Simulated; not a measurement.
# Li2PbSiS4, PBE: a self-consistent calculation at fixed positions

Program: an electronic-structure code (development build), plane waves with its own PAW datasets. The cell is strained, with displaced atoms. It was generated, and needn't be a real material.

## Input

Lengths are in Å, energies in eV and positions fractional. Keys for the starting density, mixing and convergence are left out.

```yaml
crystal:
  lattice:
    - [-3.09969, 3.235381, 3.868036]
    - [3.204587, -3.305114, 4.013954]
    - [3.077765, 3.283189, -3.926304]
  atoms:
    - { symbol: Li, position: [0.703755, 0.219511, 0.441459] }
    - { symbol: Li, position: [0.246296, 0.750473, 0.501029] }
    - { symbol: Pb, position: [0.463852, 0.490257, 0.011815] }
    - { symbol: Si, position: [0.959047, 0.969733, 0.947184] }
    - { symbol: S, position: [0.367502, 0.331889, 0.351923] }
    - { symbol: S, position: [0.632539, 0.064022, 0.995093] }
    - { symbol: S, position: [0.972544, 0.024842, 0.626387] }
    - { symbol: S, position: [0.010577, 0.687142, 0.016962] }
kpoints:
  mp_grid: { grid: [4, 4, 4], shift: [0.5, 0.5, 0.0] }
magnetization:
  spin_polarized: false
scf:
  occupations: { method: fermi_dirac }
  lower_state_search: "off"
hamiltonian:
  pseudopotentials: { kind: paw }
  xc: pbe
basis:
  ecutwfc: 420
```

## Result

- Free energy: -16566.2786 eV per cell, -2070.7848 eV per atom (its zero depends on the PAW datasets)
- Energy extrapolated to zero smearing: -16566.2786 eV per cell
- Valence electrons: 48
- k-points at the start of the run: 32
- Spin: not polarised

Electrons near each atom are the smooth valence density's integral over a sphere (radii in Å: Li 1.40, Pb 1.40, Si 1.40, S 1.32). The spheres may overlap, only waves up to 11 Å⁻¹ are summed, and the values aren't ionic charges.

| Atom | Electrons |
|---|---|
| Li 1 | 3.25 |
| Li 2 | 2.73 |
| Pb 3 | 11.83 |
| Si 4 | 4.04 |
| S 5 | 5.38 |
| S 6 | 5.45 |
| S 7 | 5.46 |
| S 8 | 5.52 |

Long-wave Fourier components of the smooth valence density, as its integral over the cell times exp(-iG·r), in electrons:

| h k l | d, Å | Re | Im |
|---|---|---|---|
| 0 1 -1 | 5.066 | -4.99 | -1.81 |
| 1 0 0 | 4.979 | -5.91 | -1.39 |
| 0 1 0 | 4.978 | -3.16 | -2.45 |
| 1 0 -1 | 4.847 | -4.51 | -3.81 |
| 1 -1 0 | 4.537 | 10.1 | -0.07 |
| 0 0 1 | 4.508 | 10.8 | -1.57 |
| 1 1 -1 | 3.939 | -1.36 | 4.34 |
| 1 -1 1 | 3.259 | 3.31 | 0.11 |
| 1 -1 -1 | 3.140 | 6.38 | -0.18 |
| 0 2 -1 | 3.023 | 8.70 | -6.44 |
| 1 1 0 | 2.977 | 11.6 | 11.0 |
| 1 1 -2 | 2.956 | 11.7 | 9.95 |
| 2 0 -1 | 2.929 | 10.1 | -2.42 |
| 1 -2 1 | 2.747 | -10.2 | 1.76 |

This state isn't known to be the ground state.
